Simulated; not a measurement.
# Sb4S8Tl4, LDA: a self-consistent calculation at fixed positions

Program: an electronic-structure code (development build), plane waves with its own PAW datasets. The cell is a known structure type with other elements put in, at an estimated volume. It was generated, and needn't be a real material.

## Input

Lengths are in Å, energies in eV and positions fractional. Keys for the starting density, mixing and convergence are left out.

```yaml
crystal:
  lattice:
    - [8.868979, 0.0, 0.0]
    - [0.0, 3.97682, 0.0]
    - [4.277562, 0.0, 11.508464]
  atoms:
    - { symbol: Sb, position: [0.581, 0.241, 0.6113] }
    - { symbol: Sb, position: [0.419, 0.741, 0.3887] }
    - { symbol: Sb, position: [0.1878, 0.246, 0.8875] }
    - { symbol: Sb, position: [0.8122, 0.746, 0.1125] }
    - { symbol: S, position: [0.6053, 0.249, 0.1184] }
    - { symbol: S, position: [0.3947, 0.749, 0.8816] }
    - { symbol: Tl, position: [0.0538, 0.2377, 0.6449] }
    - { symbol: Tl, position: [0.9462, 0.7377, 0.3551] }
    - { symbol: S, position: [0.6558, 0.241, 0.3949] }
    - { symbol: S, position: [0.3442, 0.741, 0.6051] }
    - { symbol: Tl, position: [0.6852, 0.25, 0.8595] }
    - { symbol: Tl, position: [0.3148, 0.75, 0.1405] }
    - { symbol: S, position: [0.2085, 0.245, 0.3921] }
    - { symbol: S, position: [0.7915, 0.745, 0.6079] }
    - { symbol: S, position: [0.0613, 0.242, 0.1041] }
    - { symbol: S, position: [0.9387, 0.742, 0.8959] }
kpoints:
  mp_grid: { grid: [2, 5, 2], shift: [0.5, 0.5, 0.0] }
magnetization:
  spin_polarized: false
scf:
  occupations: { method: fermi_dirac, width: 0.0149 }
  lower_state_search: "off"
hamiltonian:
  pseudopotentials: { kind: paw }
  xc: lda
basis:
  ecutwfc: 420
```

## Result

- Free energy: -76890.6999 eV per cell, -4805.6687 eV per atom (its zero depends on the PAW datasets)
- Energy extrapolated to zero smearing: -76890.6999 eV per cell
- Valence electrons: 160
- k-points at the start of the run: 6
- Spin: not polarised

Electrons near each atom are the smooth valence density's integral over a sphere (radii in Å: Sb 1.40, S 1.32, Tl 1.40). The spheres may overlap, only waves up to 11 Å⁻¹ are summed, and the values aren't ionic charges.

| Atom | Electrons |
|---|---|
| Sb 1 | 12.91 |
| Sb 2 | 12.91 |
| Sb 3 | 12.92 |
| Sb 4 | 12.92 |
| S 5 | 5.18 |
| S 6 | 5.18 |
| Tl 7 | 11.18 |
| Tl 8 | 11.18 |
| S 9 | 5.21 |
| S 10 | 5.21 |
| Tl 11 | 11.18 |
| Tl 12 | 11.18 |
| S 13 | 5.18 |
| S 14 | 5.18 |
| S 15 | 5.21 |
| S 16 | 5.21 |

Long-wave Fourier components of the smooth valence density, as its integral over the cell times exp(-iG·r), in electrons:

| h k l | d, Å | Re | Im |
|---|---|---|---|
| 0 0 1 | 11.508 | -0.06 | 0.00 |
| 1 0 0 | 8.313 | -2.37 | 0.00 |
| 1 0 1 | 8.238 | 9.24 | 0.00 |
| 1 0 -1 | 5.842 | 11.7 | 0.00 |
| 1 0 2 | 5.763 | 7.97 | 0.00 |
| 0 0 2 | 5.754 | 6.47 | 0.00 |
| 2 0 1 | 4.434 | 2.15 | 0.00 |
| 2 0 0 | 4.157 | -4.54 | 0.00 |
| 2 0 2 | 4.119 | -5.25 | 0.00 |
| 1 0 -2 | 4.109 | -15.3 | 0.00 |
| 1 0 3 | 4.063 | 10.9 | 0.00 |
| 0 0 3 | 3.836 | -0.88 | 0.00 |
| 0 1 1 | 3.759 | 35.1 | 1.49 |
| 0 1 -1 | 3.759 | -35.1 | -1.49 |

This state isn't known to be the ground state.
